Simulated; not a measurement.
# Ir2P, a composed functional: a self-consistent calculation at fixed positions

Program: an electronic-structure code (development build), plane waves with its own PAW datasets. The cell matches entry 1011371 of the Crystallography Open Database, at 0.987 times its volume per atom.

## Input

Lengths are in Å, energies in eV and positions fractional. Keys for the starting density, mixing and convergence are left out.

```yaml
crystal:
  lattice:
    - [0.0, 2.75541, 2.75541]
    - [2.75541, 0.0, 2.75541]
    - [2.75541, 2.75541, 0.0]
  atoms:
    - { symbol: Ir, position: [0.25, 0.25, 0.25] }
    - { symbol: Ir, position: [0.75, 0.75, 0.75] }
    - { symbol: P, position: [0.0, 0.0, 0.0] }
kpoints:
  mp_grid: { grid: [6, 6, 6], shift: [0.0, 0.0, 0.0] }
magnetization:
  spin_polarized: false
scf:
  occupations: { method: fermi_dirac }
  lower_state_search: "off"
hamiltonian:
  pseudopotentials: { kind: paw }
  xc: { exchange: { b88: 0.36, rpbe: 0.64 }, correlation: vwn5 }
basis:
  ecutwfc: 420
```

## Result

- Free energy: -24872.2061 eV per cell, -8290.7354 eV per atom (its zero depends on the PAW datasets)
- Energy extrapolated to zero smearing: -24872.1883 eV per cell
- Valence electrons: 39
- k-points at the start of the run: 16
- Spin: not polarised

Electrons near each atom are the smooth valence density's integral over a sphere (radii in Å: Ir 1.40, P 1.39). The spheres may overlap, only waves up to 11 Å⁻¹ are summed, and the values aren't ionic charges.

| Atom | Electrons |
|---|---|
| Ir 1 | 16.45 |
| Ir 2 | 16.45 |
| P 3 | 5.86 |

Long-wave Fourier components of the smooth valence density, as its integral over the cell times exp(-iG·r), in electrons:

| h k l | d, Å | Re | Im |
|---|---|---|---|
| 0 1 0 | 3.182 | 1.99 | 0.00 |
| 1 0 0 | 3.182 | 1.99 | 0.00 |
| 0 0 1 | 3.182 | 1.99 | 0.00 |
| 1 1 1 | 3.182 | 1.99 | 0.00 |
| 0 1 1 | 2.755 | -16.9 | 0.00 |
| 1 0 1 | 2.755 | -16.9 | 0.00 |
| 1 1 0 | 2.755 | -16.9 | 0.00 |
| 1 -1 0 | 1.948 | 11.1 | 0.00 |
| 0 1 -1 | 1.948 | 11.1 | 0.00 |
| 1 0 -1 | 1.948 | 11.1 | 0.00 |
| 1 2 1 | 1.948 | 11.1 | 0.00 |
| 2 1 1 | 1.948 | 11.1 | 0.00 |
| 1 1 2 | 1.948 | 11.1 | 0.00 |
| 0 2 1 | 1.662 | -0.18 | 0.00 |

This state isn't known to be the ground state.
